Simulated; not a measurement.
# Au2Zr6, PBEsol with spin-orbit coupling: a self-consistent calculation at fixed positions

Program: an electronic-structure code (development build), plane waves with its own PAW datasets. The cell is strained, with displaced atoms. It was generated, and needn't be a real material.

## Input

Lengths are in Å, energies in eV and positions fractional. Keys for the starting density, mixing and convergence are left out.

```yaml
crystal:
  lattice:
    - [5.817487, 0.065074, 0.039869]
    - [0.065074, 5.487426, 0.043079]
    - [0.039869, 0.043079, 5.330666]
  atoms:
    - { symbol: Au, position: [0.987719, 0.010084, 0.99829] }
    - { symbol: Au, position: [0.480314, 0.499307, 0.500855] }
    - { symbol: Zr, position: [0.246197, 0.999261, 0.521848] }
    - { symbol: Zr, position: [0.507847, 0.757233, 0.993858] }
    - { symbol: Zr, position: [0.765236, 0.993357, 0.48465] }
    - { symbol: Zr, position: [0.476966, 0.272489, 0.001834] }
    - { symbol: Zr, position: [0.98526, 0.498941, 0.76683] }
    - { symbol: Zr, position: [0.016576, 0.498876, 0.264249] }
kpoints:
  mp_grid: { grid: [3, 4, 4], shift: [0.5, 0.0, 0.5] }
magnetization:
  noncollinear: true
  spin_orbit: true
scf:
  occupations: { method: gaussian, width: 0.0781 }
hamiltonian:
  pseudopotentials: { kind: paw_fr }
  xc: pbesol
basis:
  ecutwfc: 420
```

## Result

- Free energy: -50867.1422 eV per cell, -6358.3928 eV per atom (its zero depends on the PAW datasets)
- Energy extrapolated to zero smearing: -50867.1244 eV per cell
- Valence electrons: 110
- k-points at the start of the run: 24
- Spin: spinor wavefunctions, with every site's spin moment under 0.01 μB

Electrons near each atom are the smooth valence density's integral over a sphere (radii in Å: Au 1.40, Zr 1.40). The spheres may overlap, only waves up to 11 Å⁻¹ are summed, and the values aren't ionic charges.

| Atom | Electrons |
|---|---|
| Au 1 | 17.94 |
| Au 2 | 17.92 |
| Zr 3 | 10.06 |
| Zr 4 | 10.13 |
| Zr 5 | 10.05 |
| Zr 6 | 10.14 |
| Zr 7 | 10.18 |
| Zr 8 | 10.18 |

Long-wave Fourier components of the smooth valence density, as its integral over the cell times exp(-iG·r), in electrons:

| h k l | d, Å | Re | Im |
|---|---|---|---|
| 1 0 0 | 5.816 | 1.26 | -1.86 |
| 0 1 0 | 5.486 | -0.96 | -0.71 |
| 0 0 1 | 5.330 | 0.28 | 0.88 |
| 1 1 0 | 4.037 | 12.8 | 2.05 |
| 1 0 1 | 3.957 | 12.3 | 2.07 |
| 1 -1 0 | 3.946 | 16.1 | 4.13 |
| 1 0 -1 | 3.902 | 11.7 | 2.42 |
| 0 1 1 | 3.853 | 11.7 | -0.69 |
| 0 1 -1 | 3.793 | 12.4 | -1.53 |
| 1 1 1 | 3.252 | 1.91 | -1.35 |
| 1 1 -1 | 3.186 | -4.14 | -1.68 |
| 1 -1 -1 | 3.174 | -1.66 | 0.33 |
| 1 -1 1 | 3.169 | 3.02 | 0.53 |
| 2 0 0 | 2.908 | 33.7 | 6.27 |

This state isn't known to be the ground state.
